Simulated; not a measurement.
# Pb4Te2O10, r2SCAN: a self-consistent calculation at fixed positions

Program: an electronic-structure code (development build), plane waves with its own PAW datasets. The cell is strained, with displaced atoms. It was generated, and needn't be a real material.

## Input

Lengths are in Å, energies in eV and positions fractional. Keys for the starting density, mixing and convergence are left out.

```yaml
crystal:
  lattice:
    - [-0.008855, 5.728981, 0.005575]
    - [6.716414, -2.874641, 0.020667]
    - [-2.451668, 2.862061, -6.367468]
  atoms:
    - { symbol: Pb, position: [0.29756, 0.395714, 0.810877] }
    - { symbol: Pb, position: [0.246829, 0.893593, 0.306508] }
    - { symbol: Pb, position: [0.589958, 0.037678, 0.848817] }
    - { symbol: Pb, position: [0.621846, 0.531318, 0.29308] }
    - { symbol: Te, position: [0.939805, 0.693637, 0.835508] }
    - { symbol: Te, position: [0.93944, 0.201218, 0.303824] }
    - { symbol: O, position: [0.679503, 0.480832, 0.946082] }
    - { symbol: O, position: [0.832463, 0.988696, 0.450702] }
    - { symbol: O, position: [0.272638, 0.931282, 0.670628] }
    - { symbol: O, position: [0.96941, 0.396159, 0.191041] }
    - { symbol: O, position: [0.1151, 0.496789, 0.567689] }
    - { symbol: O, position: [0.838118, 0.966325, 0.06587] }
    - { symbol: O, position: [0.630049, 0.251535, 0.4398] }
    - { symbol: O, position: [0.193416, 0.732899, 0.937861] }
    - { symbol: O, position: [0.286196, 0.214606, 0.195985] }
    - { symbol: O, position: [0.733393, 0.725199, 0.702125] }
kpoints:
  mp_grid: { grid: [4, 3, 3], shift: [0.0, 0.0, 0.5] }
magnetization:
  spin_polarized: false
scf:
  occupations: { method: fermi_dirac }
  lower_state_search: "off"
hamiltonian:
  pseudopotentials: { kind: paw }
  xc: r2scan
basis:
  ecutwfc: 500
```

## Result

- Free energy: -67349.2697 eV per cell, -4209.3294 eV per atom (its zero depends on the PAW datasets)
- Energy extrapolated to zero smearing: -67349.2697 eV per cell
- Valence electrons: 148
- k-points at the start of the run: 19
- Spin: not polarised

Electrons near each atom are the smooth valence density's integral over a sphere (radii in Å: Pb 1.40, Te 1.40, O 0.95). The spheres may overlap, only waves up to 11 Å⁻¹ are summed, and the values aren't ionic charges.

| Atom | Electrons |
|---|---|
| Pb 1 | 11.76 |
| Pb 2 | 11.78 |
| Pb 3 | 11.86 |
| Pb 4 | 11.88 |
| Te 5 | 15.09 |
| Te 6 | 15.55 |
| O 7 | 5.73 |
| O 8 | 5.61 |
| O 9 | 5.53 |
| O 10 | 5.78 |
| O 11 | 5.66 |
| O 12 | 5.81 |
| O 13 | 5.84 |
| O 14 | 5.88 |
| O 15 | 5.82 |
| O 16 | 5.68 |

Long-wave Fourier components of the smooth valence density, as the integral over the cell of the density times exp(-iG·r), in electrons:

| h k l | d, Å | Re | Im |
|---|---|---|---|
| 0 0 1 | 6.362 | 5.71 | -2.89 |
| 0 1 0 | 6.257 | -0.45 | -0.78 |
| 0 1 -1 | 5.584 | 19.1 | 14.0 |
| 1 -1 1 | 5.101 | 9.14 | -9.25 |
| 1 0 0 | 5.094 | 11.8 | 6.88 |
| 1 -1 0 | 4.592 | -1.82 | -7.33 |
| 1 0 1 | 4.577 | 3.62 | -6.94 |
| 0 1 1 | 3.823 | -26.2 | 1.72 |
| 1 0 -1 | 3.563 | -4.35 | 7.44 |
| 1 -1 2 | 3.561 | -1.06 | -1.00 |
| 1 -2 1 | 3.530 | -3.07 | 7.15 |
| 1 1 0 | 3.520 | 0.21 | 4.17 |
| 0 1 -2 | 3.371 | 4.37 | 2.82 |
| 0 2 -1 | 3.324 | -2.20 | -3.45 |

This state isn't known to be the ground state.
